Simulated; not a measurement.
# BiF3VLu3Se3, r2SCAN: a self-consistent calculation at fixed positions

Program: an electronic-structure code (development build), plane waves with its own PAW datasets. The cell is a stack of two films. It was generated, and needn't be a real material.

## Input

Lengths are in Å, energies in eV and positions fractional. Keys for the starting density, mixing and convergence are left out.

```yaml
crystal:
  lattice:
    - [4.02215, -0.021233, -0.004077]
    - [0.021233, -3.990156, 0.007088]
    - [-0.013124, -0.022815, 12.93442]
  atoms:
    - { symbol: Bi, position: [0.824037, 0.667738, 0.233621] }
    - { symbol: F, position: [0.815603, 0.186234, 0.080691] }
    - { symbol: F, position: [0.307145, 0.165527, 0.236106] }
    - { symbol: F, position: [0.307101, 0.689142, 0.08313] }
    - { symbol: V, position: [0.32183, 0.19113, 0.089566] }
    - { symbol: Lu, position: [0.705122, 0.87644, 0.450553] }
    - { symbol: Lu, position: [0.204535, 0.357287, 0.667939] }
    - { symbol: Lu, position: [0.70235, 0.856354, 0.877194] }
    - { symbol: Se, position: [0.19607, 0.340401, 0.446134] }
    - { symbol: Se, position: [0.705909, 0.87725, 0.656434] }
    - { symbol: Se, position: [0.192468, 0.329629, 0.879187] }
kpoints:
  mp_grid: { grid: [5, 5, 2], shift: [0.0, 0.0, 0.5] }
magnetization:
  spin_polarized: true
scf:
  occupations: { method: gaussian, width: 0.1896 }
hamiltonian:
  pseudopotentials: { kind: paw }
  xc: r2scan
basis:
  ecutwfc: 500
```

## Result

- Free energy: -78434.0313 eV per cell, -7130.3665 eV per atom (its zero depends on the PAW datasets)
- Energy extrapolated to zero smearing: -78433.9890 eV per cell
- Valence electrons: 172
- k-points at the start of the run: 25
- Spin: collinear
- Total spin moment of the cell: about 2.8 μB

Electrons near each atom are the smooth valence density's integral over a sphere (radii in Å: Bi 1.40, F 0.96, V 1.40, Lu 1.40, Se 1.40). The spheres may overlap, only waves up to 11 Å⁻¹ are summed, and the values aren't ionic charges. The spin moments are the program's own, from other spheres that don't overlap.

| Atom | Electrons | Spin moment, μB |
|---|---|---|
| Bi 1 | 12.75 | 0.00 |
| F 2 | 6.78 | 0.05 |
| F 3 | 6.74 | 0.03 |
| F 4 | 6.79 | 0.05 |
| V 5 | 12.65 | 1.94 |
| Lu 6 | 22.93 | -0.01 |
| Lu 7 | 22.89 | -0.01 |
| Lu 8 | 22.80 | 0.00 |
| Se 9 | 15.20 | 0.00 |
| Se 10 | 15.30 | 0.00 |
| Se 11 | 15.28 | 0.00 |

Long-wave Fourier components of the smooth valence density, as its integral over the cell times exp(-iG·r), in electrons:

| h k l | d, Å | Re | Im |
|---|---|---|---|
| 0 0 1 | 12.934 | -5.04 | 14.5 |
| 0 0 2 | 6.467 | 6.62 | 1.00 |
| 0 0 3 | 4.311 | -13.8 | -7.02 |
| 1 0 0 | 4.022 | -2.01 | 1.55 |
| 0 1 0 | 3.990 | 11.9 | -4.80 |
| 1 0 -1 | 3.843 | -5.03 | -7.44 |
| 1 0 1 | 3.838 | -1.89 | -5.28 |
| 0 1 1 | 3.817 | 3.42 | -5.52 |
| 0 1 -1 | 3.809 | -1.04 | -3.70 |
| 1 0 -2 | 3.418 | 15.6 | 4.65 |
| 1 0 2 | 3.412 | -27.2 | 3.93 |
| 0 1 2 | 3.401 | -5.61 | 9.15 |
| 0 1 -2 | 3.390 | 28.1 | -8.56 |
| 0 0 4 | 3.234 | -35.3 | 42.4 |

This state isn't known to be the ground state.
